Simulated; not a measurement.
# CsPbCl3, r2SCAN: a self-consistent calculation at fixed positions

Program: an electronic-structure code (development build), plane waves with its own PAW datasets. The cell is strained, with displaced atoms. It was generated, and needn't be a real material.

## Input

Lengths are in Å, energies in eV and positions fractional. Keys for the starting density, mixing and convergence are left out.

```yaml
crystal:
  lattice:
    - [5.458718, 0.007438, -0.176388]
    - [0.007438, 5.508897, 0.040637]
    - [-0.176388, 0.040637, 5.45393]
  atoms:
    - { symbol: Cs, position: [0.998367, 0.000561, 0.001053] }
    - { symbol: Pb, position: [0.498628, 0.500269, 0.506713] }
    - { symbol: Cl, position: [0.498942, 0.49916, 0.999933] }
    - { symbol: Cl, position: [0.992953, 0.507478, 0.494316] }
    - { symbol: Cl, position: [0.501535, 0.991031, 0.505095] }
kpoints:
  mp_grid: { grid: [4, 3, 4], shift: [0.5, 0.0, 0.0] }
magnetization:
  spin_polarized: false
scf:
  occupations: { method: fermi_dirac }
  lower_state_search: "off"
hamiltonian:
  pseudopotentials: { kind: paw }
  xc: r2scan
basis:
  ecutwfc: 500
```

## Result

- Free energy: -20865.9955 eV per cell, -4173.1991 eV per atom (its zero depends on the PAW datasets)
- Energy extrapolated to zero smearing: -20865.9955 eV per cell
- Valence electrons: 44
- k-points at the start of the run: 24
- Spin: not polarised

Electrons near each atom are the smooth valence density's integral over a sphere (radii in Å: Cs 1.40, Pb 1.40, Cl 1.28). The spheres may overlap, only waves up to 11 Å⁻¹ are summed, and the values aren't ionic charges.

| Atom | Electrons |
|---|---|
| Cs 1 | 6.67 |
| Pb 2 | 11.92 |
| Cl 3 | 6.26 |
| Cl 4 | 6.25 |
| Cl 5 | 6.24 |

Long-wave Fourier components of the smooth valence density, as its integral over the cell times exp(-iG·r), in electrons:

| h k l | d, Å | Re | Im |
|---|---|---|---|
| 0 1 0 | 5.508 | -10.8 | 0.56 |
| 1 0 0 | 5.450 | -10.7 | 0.24 |
| 0 0 1 | 5.445 | -10.7 | 0.40 |
| 1 0 -1 | 3.983 | 9.13 | 0.59 |
| 0 1 1 | 3.902 | 8.99 | -0.64 |
| 1 1 0 | 3.881 | 8.97 | -0.04 |
| 1 -1 0 | 3.868 | 8.97 | 0.04 |
| 0 1 -1 | 3.844 | 8.89 | -0.43 |
| 1 0 1 | 3.733 | 8.68 | -0.87 |
| 1 -1 -1 | 3.240 | 7.21 | -0.26 |
| 1 1 -1 | 3.215 | 7.08 | -0.15 |
| 1 1 1 | 3.109 | 6.60 | 0.49 |
| 1 -1 1 | 3.072 | 6.39 | 0.38 |
| 0 2 0 | 2.754 | 18.5 | 0.08 |

This state isn't known to be the ground state.
